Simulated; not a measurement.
# ScInAg2, PBE: a self-consistent calculation at fixed positions

Program: an electronic-structure code (development build), plane waves with its own PAW datasets. The cell is strained, with displaced atoms. It was generated, and needn't be a real material.

## Input

Lengths are in Å, energies in eV and positions fractional. Keys for the starting density, mixing and convergence are left out.

```yaml
crystal:
  lattice:
    - [-0.011787, 3.431353, 3.448449]
    - [3.498061, 0.002064, 3.434597]
    - [3.498268, 3.417708, 0.001858]
  atoms:
    - { symbol: Sc, position: [0.438133, 0.478913, 0.551339] }
    - { symbol: In, position: [0.085269, 0.064609, 0.933978] }
    - { symbol: Ag, position: [0.242507, 0.270647, 0.224204] }
    - { symbol: Ag, position: [0.789005, 0.768356, 0.624546] }
kpoints:
  mp_grid: { grid: [5, 5, 5], shift: [0.5, 0.0, 0.0] }
magnetization:
  spin_polarized: false
scf:
  occupations: { method: fermi_dirac, width: 0.0195 }
  lower_state_search: "off"
hamiltonian:
  pseudopotentials: { kind: paw }
  xc: pbe
basis:
  ecutwfc: 420
```

## Result

- Free energy: -22914.8000 eV per cell, -5728.7000 eV per atom (its zero depends on the PAW datasets)
- Energy extrapolated to zero smearing: -22914.7989 eV per cell
- Valence electrons: 62
- k-points at the start of the run: 63
- Spin: not polarised

Electrons near each atom are the smooth valence density's integral over a sphere (radii in Å: Sc 1.40, In 1.40, Ag 1.40). The spheres may overlap, only waves up to 11 Å⁻¹ are summed, and the values aren't ionic charges.

| Atom | Electrons |
|---|---|
| Sc 1 | 9.58 |
| In 2 | 11.62 |
| Ag 3 | 18.15 |
| Ag 4 | 18.15 |

Long-wave Fourier components of the smooth valence density, as the integral over the cell of the density times exp(-iG·r), in electrons:

| h k l | d, Å | Re | Im |
|---|---|---|---|
| 1 0 0 | 4.005 | 5.22 | -8.18 |
| 1 1 1 | 3.987 | 5.48 | -4.93 |
| 0 0 1 | 3.984 | -6.91 | 2.05 |
| 0 1 0 | 3.984 | 0.70 | -4.70 |
| 0 1 1 | 3.504 | -9.32 | -10.5 |
| 1 1 0 | 3.441 | -15.7 | 2.75 |
| 1 0 1 | 3.424 | -9.93 | -10.5 |
| 1 0 -1 | 2.459 | 23.4 | -11.9 |
| 1 -1 0 | 2.453 | 32.0 | 1.01 |
| 1 2 1 | 2.451 | 29.1 | -0.49 |
| 1 1 2 | 2.445 | 25.1 | 11.1 |
| 2 1 1 | 2.432 | 27.9 | 0.78 |
| 0 1 -1 | 2.421 | 25.1 | -13.3 |
| 1 -1 -1 | 2.110 | -6.57 | -1.56 |

This state isn't known to be the ground state.
